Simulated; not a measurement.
# K2F6RhNa, PBE: a self-consistent calculation at fixed positions

Program: an electronic-structure code (development build), plane waves with its own PAW datasets. The cell is strained, with displaced atoms. It was generated, and needn't be a real material.

## Input

Lengths are in Å, energies in eV and positions fractional. Keys for the starting density, mixing and convergence are left out.

```yaml
crystal:
  lattice:
    - [0.004951, 4.268119, 4.290167]
    - [4.321296, -0.014048, 4.309166]
    - [4.270602, 4.236424, 0.036646]
  atoms:
    - { symbol: K, position: [0.254851, 0.249337, 0.246113] }
    - { symbol: K, position: [0.760394, 0.753759, 0.747562] }
    - { symbol: F, position: [0.764783, 0.239958, 0.230478] }
    - { symbol: F, position: [0.236976, 0.753721, 0.24676] }
    - { symbol: F, position: [0.236698, 0.765337, 0.764579] }
    - { symbol: F, position: [0.762306, 0.226849, 0.766354] }
    - { symbol: F, position: [0.233752, 0.239982, 0.762662] }
    - { symbol: F, position: [0.767189, 0.755426, 0.232649] }
    - { symbol: Rh, position: [0.991363, 0.004202, 0.009798] }
    - { symbol: Na, position: [0.495806, 0.49809, 0.50143] }
kpoints:
  mp_grid: { grid: [4, 4, 4], shift: [0.0, 0.5, 0.5] }
magnetization:
  spin_polarized: false
scf:
  occupations: { method: fermi_dirac }
  lower_state_search: "off"
hamiltonian:
  pseudopotentials: { kind: paw }
  xc: pbe
basis:
  ecutwfc: 420
```

## Result

- Free energy: -15822.1172 eV per cell, -1582.2117 eV per atom (its zero depends on the PAW datasets)
- Energy extrapolated to zero smearing: -15822.1170 eV per cell
- Valence electrons: 86
- k-points at the start of the run: 32
- Spin: not polarised

Electrons near each atom are the smooth valence density's integral over a sphere (radii in Å: K 1.40, F 0.96, Rh 1.40, Na 1.40). The spheres may overlap, only waves up to 11 Å⁻¹ are summed, and the values aren't ionic charges.

| Atom | Electrons |
|---|---|
| K 1 | 7.80 |
| K 2 | 7.80 |
| F 3 | 6.71 |
| F 4 | 6.68 |
| F 5 | 6.67 |
| F 6 | 6.69 |
| F 7 | 6.68 |
| F 8 | 6.68 |
| Rh 9 | 16.38 |
| Na 10 | 8.47 |

Long-wave Fourier components of the smooth valence density, as its integral over the cell times exp(-iG·r), in electrons:

| h k l | d, Å | Re | Im |
|---|---|---|---|
| 0 1 0 | 4.972 | 9.06 | -0.37 |
| 1 1 1 | 4.950 | 8.38 | -0.63 |
| 1 0 0 | 4.943 | 9.85 | 0.49 |
| 0 0 1 | 4.894 | 9.49 | -0.75 |
| 0 1 1 | 4.293 | 20.4 | -0.63 |
| 1 1 0 | 4.281 | 20.3 | 1.79 |
| 1 0 1 | 4.259 | 20.3 | 1.17 |
| 1 2 1 | 3.051 | 16.6 | -0.14 |
| 1 -1 0 | 3.040 | 16.7 | 0.89 |
| 2 1 1 | 3.026 | 16.6 | -0.92 |
| 0 1 -1 | 3.013 | 16.6 | -1.26 |
| 1 0 -1 | 3.012 | 16.6 | 1.67 |
| 1 1 2 | 3.007 | 16.5 | -0.50 |
| 0 2 1 | 2.602 | 1.13 | -1.02 |

This state isn't known to be the ground state.
